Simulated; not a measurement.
# In3Dy3Pt3, PBE: a self-consistent calculation at fixed positions

Program: an electronic-structure code (development build), plane waves with its own PAW datasets. The cell is strained, with displaced atoms. It was generated, and needn't be a real material.

## Input

Lengths are in Å, energies in eV and positions fractional. Keys for the starting density, mixing and convergence are left out.

```yaml
crystal:
  lattice:
    - [3.798757, 6.568668, -0.003555]
    - [-3.735144, 6.531941, 0.011291]
    - [-0.007541, 0.002269, 3.82288]
  atoms:
    - { symbol: In, position: [0.263531, 0.758249, 0.010735] }
    - { symbol: In, position: [0.77171, 0.984749, 0.993617] }
    - { symbol: In, position: [0.99495, 0.239008, 0.946715] }
    - { symbol: Dy, position: [0.606106, 0.425755, 0.545216] }
    - { symbol: Dy, position: [0.422017, 0.987168, 0.467996] }
    - { symbol: Dy, position: [0.021064, 0.5776, 0.482278] }
    - { symbol: Pt, position: [0.337633, 0.359512, 0.983753] }
    - { symbol: Pt, position: [0.674611, 0.66991, 0.00073] }
    - { symbol: Pt, position: [0.003338, 0.013807, 0.499407] }
kpoints:
  mp_grid: { grid: [3, 3, 5], shift: [0.5, 0.5, 0.5] }
magnetization:
  spin_polarized: false
scf:
  occupations: { method: fermi_dirac }
  lower_state_search: "off"
hamiltonian:
  pseudopotentials: { kind: paw }
  xc: pbe
basis:
  ecutwfc: 420
```

## Result

- Free energy: -86175.1973 eV per cell, -9575.0219 eV per atom (its zero depends on the PAW datasets)
- Energy extrapolated to zero smearing: -86174.0483 eV per cell
- Valence electrons: 153
- k-points at the start of the run: 23
- Spin: not polarised

Electrons near each atom are the smooth valence density's integral over a sphere (radii in Å: In 1.40, Dy 1.40, Pt 1.40). The spheres may overlap, only waves up to 11 Å⁻¹ are summed, and the values aren't ionic charges.

| Atom | Electrons |
|---|---|
| In 1 | 11.70 |
| In 2 | 11.65 |
| In 3 | 11.82 |
| Dy 4 | 18.03 |
| Dy 5 | 17.96 |
| Dy 6 | 17.97 |
| Pt 7 | 17.02 |
| Pt 8 | 17.10 |
| Pt 9 | 17.33 |

Long-wave Fourier components of the smooth valence density, as the integral over the cell of the density times exp(-iG·r), in electrons:

| h k l | d, Å | Re | Im |
|---|---|---|---|
| 1 0 0 | 6.558 | 0.21 | 0.84 |
| 1 1 0 | 6.550 | 2.60 | -4.17 |
| 0 1 0 | 6.503 | -3.17 | 3.14 |
| 0 0 1 | 3.823 | -3.31 | 3.54 |
| 2 1 0 | 3.794 | 15.9 | 11.7 |
| 1 -1 0 | 3.767 | 11.4 | -3.76 |
| 1 2 0 | 3.762 | 11.0 | -17.7 |
| 1 0 -1 | 3.307 | -3.05 | 0.87 |
| 1 1 1 | 3.303 | -2.49 | 10.5 |
| 0 1 1 | 3.301 | 1.14 | -3.04 |
| 1 1 -1 | 3.300 | -4.99 | -2.64 |
| 1 0 1 | 3.299 | -10.4 | 0.97 |
| 0 1 -1 | 3.290 | -12.5 | 7.06 |
| 2 0 0 | 3.279 | 15.5 | -0.89 |

This state isn't known to be the ground state. Spin polarisation was switched off, and a magnetic state may lie much lower.
